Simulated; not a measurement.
# Ga2, r2SCAN: a self-consistent calculation at fixed positions

Program: an electronic-structure code (development build), plane waves with its own PAW datasets. The cell is a known structure type with other elements put in, at an estimated volume. It was generated, and needn't be a real material.

## Input

Lengths are in Å, energies in eV and positions fractional. Keys for the starting density, mixing and convergence are left out.

```yaml
crystal:
  lattice:
    - [2.880153, 0.0, 0.0]
    - [-1.440076, 2.494286, 0.0]
    - [0.0, 0.0, 4.556609]
  atoms:
    - { symbol: Ga, position: [0.3333, 0.6667, 0.25] }
    - { symbol: Ga, position: [0.6666, 0.3333, 0.75] }
kpoints:
  mp_grid: { grid: [7, 7, 4], shift: [0.0, 0.0, 0.0] }
magnetization:
  spin_polarized: false
scf:
  occupations: { method: fermi_dirac }
  lower_state_search: "off"
hamiltonian:
  pseudopotentials: { kind: paw }
  xc: r2scan
basis:
  ecutwfc: 500
```

## Result

- Free energy: -7580.2000 eV per cell, -3790.1000 eV per atom (its zero depends on the PAW datasets)
- Energy extrapolated to zero smearing: -7580.1851 eV per cell
- Valence electrons: 26
- k-points at the start of the run: 48
- Spin: not polarised

Electrons near each atom are the smooth valence density's integral over a sphere (radii in Å: Ga 1.40). The spheres may overlap, only waves up to 11 Å⁻¹ are summed, and the values aren't ionic charges.

| Atom | Electrons |
|---|---|
| Ga 1 | 11.95 |
| Ga 2 | 11.95 |

Long-wave Fourier components of the smooth valence density, as its integral over the cell times exp(-iG·r), in electrons:

| h k l | d, Å | Re | Im |
|---|---|---|---|
| 0 1 0 | 2.494 | -8.11 | 0.00 |
| 1 -1 0 | 2.494 | -8.11 | 0.00 |
| 1 0 0 | 2.494 | -8.11 | 0.00 |
| 0 0 2 | 2.278 | -15.2 | 0.00 |
| 0 1 1 | 2.188 | 12.8 | 0.00 |
| 0 1 -1 | 2.188 | -12.8 | 0.00 |
| 1 0 1 | 2.188 | -12.8 | 0.00 |
| 1 0 -1 | 2.188 | 12.8 | 0.00 |
| 1 -1 1 | 2.188 | 12.8 | 0.00 |
| 1 -1 -1 | 2.188 | -12.8 | 0.00 |
| 0 1 2 | 1.682 | 6.00 | 0.00 |
| 0 1 -2 | 1.682 | 6.00 | 0.00 |
| 1 -1 2 | 1.682 | 6.01 | 0.00 |
| 1 -1 -2 | 1.682 | 6.01 | 0.00 |

This state isn't known to be the ground state.
